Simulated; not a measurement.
# InSiTe3, a composed functional: a self-consistent calculation at fixed positions

Program: an electronic-structure code (development build), plane waves with its own PAW datasets. The cell is strained, with displaced atoms. It was generated, and needn't be a real material.

## Input

Lengths are in Å, energies in eV and positions fractional. Keys for the starting density, mixing and convergence are left out.

```yaml
crystal:
  lattice:
    - [3.342594, 5.934486, -0.05303]
    - [-3.437592, 5.989334, 0.019837]
    - [-0.073477, -0.019325, 6.979712]
  atoms:
    - { symbol: In, position: [0.353661, 0.323706, 0.499055] }
    - { symbol: Si, position: [0.02394, 0.957368, 0.378605] }
    - { symbol: Te, position: [0.022575, 0.622176, 0.221113] }
    - { symbol: Te, position: [0.351611, 0.018201, 0.277155] }
    - { symbol: Te, position: [0.648332, 0.307254, 0.270285] }
kpoints:
  mp_grid: { grid: [2, 2, 2], shift: [0, 0, 0] }
magnetization:
  spin_polarized: false
scf:
  occupations: { method: fermi_dirac }
hamiltonian:
  pseudopotentials: { kind: paw }
  xc:
    exchange: pbe
    correlation: pbe
    exx: [{ coeff: 0.33, omega: 0.843 }, { coeff: 0.12 }]
basis:
  ecutwfc: 420
```

## Result

The hybrid ran on the mesh above. Its free energy and density were then corrected to a 3×3×3 mesh, by adding the change that a PBE run showed between the two meshes.

- Free energy: -27191.3478 eV per cell, -5438.2696 eV per atom (its zero depends on the PAW datasets)
- Valence electrons: 65
- k-points at the start of the run: 8
- Spin: not polarised

Electrons near each atom are the smooth valence density's integral over a sphere (radii in Å: In 1.40, Si 1.40, Te 1.40). The spheres may overlap, only waves up to 11 Å⁻¹ are summed, and the values aren't ionic charges.

| Atom | Electrons |
|---|---|
| In 1 | 11.57 |
| Si 2 | 3.09 |
| Te 3 | 14.05 |
| Te 4 | 14.10 |
| Te 5 | 14.16 |

Long-wave Fourier components of the smooth valence density, as the integral over the cell of the density times exp(-iG·r), in electrons:

| h k l | d, Å | Re | Im |
|---|---|---|---|
| 0 0 1 | 6.978 | -15.3 | -44.5 |
| 1 1 0 | 5.961 | -6.68 | 14.7 |
| 0 1 0 | 5.934 | -3.32 | -13.9 |
| 1 0 0 | 5.852 | -6.63 | -11.0 |
| 0 1 1 | 4.556 | -4.26 | 11.2 |
| 1 1 -1 | 4.546 | -2.91 | -8.68 |
| 1 0 -1 | 4.532 | 10.7 | 7.09 |
| 1 1 1 | 4.520 | 5.74 | -3.59 |
| 0 1 -1 | 4.486 | 3.87 | 12.1 |
| 1 0 1 | 4.438 | 6.90 | 9.15 |
| 0 0 2 | 3.489 | -21.5 | 4.24 |
| 1 2 0 | 3.453 | -0.21 | -27.2 |
| 2 1 0 | 3.405 | -5.64 | 23.8 |
| 1 -1 0 | 3.389 | -9.74 | -25.8 |

This state isn't known to be the ground state.
